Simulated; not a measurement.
# I5Pt2Pb2, RPBE: a self-consistent calculation at fixed positions

Program: an electronic-structure code (development build), plane waves with its own PAW datasets. The cell is a crystal's, with a point defect. It was generated, and needn't be a real material.

## Input

Lengths are in Å, energies in eV and positions fractional. Keys for the starting density, mixing and convergence are left out.

```yaml
crystal:
  lattice:
    - [4.587384, -0.099372, 0.01969]
    - [2.453601, -7.107197, -0.001327]
    - [-0.050479, -0.017798, -11.617352]
  atoms:
    - { symbol: I, position: [0.929452, 0.159326, 0.750856] }
    - { symbol: I, position: [0.043032, 0.861374, 0.237107] }
    - { symbol: Pt, position: [0.224302, 0.513941, 0.747049] }
    - { symbol: Pt, position: [0.7421, 0.499898, 0.247722] }
    - { symbol: I, position: [0.648452, 0.713014, 0.942473] }
    - { symbol: I, position: [0.347811, 0.298735, 0.448304] }
    - { symbol: I, position: [0.346288, 0.298095, 0.054771] }
    - { symbol: Pb, position: [0.990557, 0.995542, 0.998096] }
    - { symbol: Pb, position: [0.011941, 0.985025, 0.501707] }
kpoints:
  mp_grid: { grid: [4, 3, 2], shift: [0.5, 0.0, 0.0] }
magnetization:
  spin_polarized: false
scf:
  occupations: { method: fermi_dirac }
  lower_state_search: "off"
hamiltonian:
  pseudopotentials: { kind: paw }
  xc: rpbe
total_charge: 1
basis:
  ecutwfc: 420
```

## Result

- Free energy: -86529.1947 eV per cell, -9614.3550 eV per atom (its zero depends on the PAW datasets)
- Energy extrapolated to zero smearing: -86528.9705 eV per cell
- Valence electrons: 148
- k-points at the start of the run: 12
- Spin: not polarised

Electrons near each atom are the smooth valence density's integral over a sphere (radii in Å: I 1.40, Pt 1.40, Pb 1.40). The spheres may overlap, only waves up to 11 Å⁻¹ are summed, and the values aren't ionic charges.

| Atom | Electrons |
|---|---|
| I 1 | 15.00 |
| I 2 | 15.02 |
| Pt 3 | 16.42 |
| Pt 4 | 16.42 |
| I 5 | 15.00 |
| I 6 | 14.96 |
| I 7 | 14.99 |
| Pb 8 | 11.87 |
| Pb 9 | 11.74 |

Long-wave Fourier components of the smooth valence density, as its integral over the cell times exp(-iG·r), in electrons:

| h k l | d, Å | Re | Im |
|---|---|---|---|
| 0 0 1 | 11.617 | 16.6 | -4.60 |
| 0 1 0 | 7.052 | -3.06 | -12.6 |
| 0 1 1 | 6.038 | 5.84 | 14.0 |
| 0 1 -1 | 6.019 | -9.99 | 13.0 |
| 0 0 2 | 5.809 | -3.73 | 5.98 |
| 0 1 2 | 4.491 | 17.2 | -11.2 |
| 0 1 -2 | 4.476 | 31.5 | -6.80 |
| 1 1 0 | 4.417 | 17.0 | 12.2 |
| 1 0 0 | 4.304 | 22.7 | -8.71 |
| 1 1 -1 | 4.139 | -3.40 | -9.47 |
| 1 1 1 | 4.119 | -10.2 | -7.37 |
| 1 0 -1 | 4.048 | -13.6 | 6.43 |
| 1 0 1 | 4.024 | 1.95 | 15.2 |
| 0 0 3 | 3.872 | 2.26 | -9.43 |

This state isn't known to be the ground state.
